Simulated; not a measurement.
# SrTe6Be, a composed functional: a self-consistent calculation at fixed positions

Program: an electronic-structure code (development build), plane waves with its own PAW datasets. The cell is a known structure type with other elements put in, then strained and with its atoms displaced. It was generated, and needn't be a real material.

## Input

Lengths are in Å, energies in eV and positions fractional. Keys for the starting density, mixing and convergence are left out.

```yaml
crystal:
  lattice:
    - [4.723077, 2.725711, 2.992541]
    - [-4.731282, 2.716033, 3.013971]
    - [-0.012483, -5.316593, 2.890988]
  atoms:
    - { symbol: Sr, position: [0.476603, 0.461567, 0.476074] }
    - { symbol: Te, position: [0.259915, 0.892288, 0.292667] }
    - { symbol: Te, position: [0.230952, 0.251719, 0.905339] }
    - { symbol: Te, position: [0.866689, 0.287262, 0.233015] }
    - { symbol: Te, position: [0.757321, 0.120851, 0.729909] }
    - { symbol: Te, position: [0.094409, 0.769351, 0.747265] }
    - { symbol: Te, position: [0.744081, 0.765795, 0.153089] }
    - { symbol: Be, position: [0.965908, 0.960558, 0.989707] }
kpoints:
  mp_grid: { grid: [2, 2, 2], shift: [0, 0, 0] }
magnetization:
  spin_polarized: false
scf:
  occupations: { method: fermi_dirac }
hamiltonian:
  pseudopotentials: { kind: paw }
  xc:
    exchange: hjs_pbesol
    correlation: pbesol
    exx: { coeff: 0.328, omega: 0.222 }
basis:
  ecutwfc: 420
```

## Result

The hybrid ran on the mesh above. Its free energy and density were then corrected to a 3×3×3 mesh, by adding the change that a PBEsol run showed between the two meshes.

- Free energy: -45215.3694 eV per cell, -5651.9212 eV per atom (its zero depends on the PAW datasets)
- Valence electrons: 108
- k-points at the start of the run: 8
- Spin: not polarised

Electrons near each atom are the smooth valence density's integral over a sphere (radii in Å: Sr 1.40, Te 1.40, Be 1.31). The spheres may overlap, only waves up to 11 Å⁻¹ are summed, and the values aren't ionic charges.

| Atom | Electrons |
|---|---|
| Sr 1 | 7.98 |
| Te 2 | 14.05 |
| Te 3 | 14.08 |
| Te 4 | 14.06 |
| Te 5 | 14.10 |
| Te 6 | 14.19 |
| Te 7 | 14.15 |
| Be 8 | 2.92 |

Long-wave Fourier components of the smooth valence density, as its integral over the cell times exp(-iG·r), in electrons:

| h k l | d, Å | Re | Im |
|---|---|---|---|
| 0 1 0 | 6.061 | 14.2 | -2.10 |
| 1 0 0 | 6.042 | 15.2 | 1.77 |
| 0 0 1 | 5.881 | 8.78 | -4.24 |
| 1 -1 0 | 4.727 | -0.53 | -2.37 |
| 1 0 -1 | 4.665 | 0.74 | -4.69 |
| 0 1 -1 | 4.656 | -4.33 | -7.70 |
| 1 1 0 | 3.938 | 12.5 | 0.07 |
| 0 1 1 | 3.888 | 11.2 | 0.12 |
| 1 0 1 | 3.873 | 16.3 | 5.97 |
| 1 1 -1 | 3.700 | 10.3 | -6.89 |
| 1 -1 -1 | 3.693 | 13.2 | 3.39 |
| 1 -1 1 | 3.676 | 11.8 | 5.35 |
| 0 2 0 | 3.030 | -29.3 | 10.9 |
| 2 0 0 | 3.021 | -29.9 | 1.32 |

This state isn't known to be the ground state.
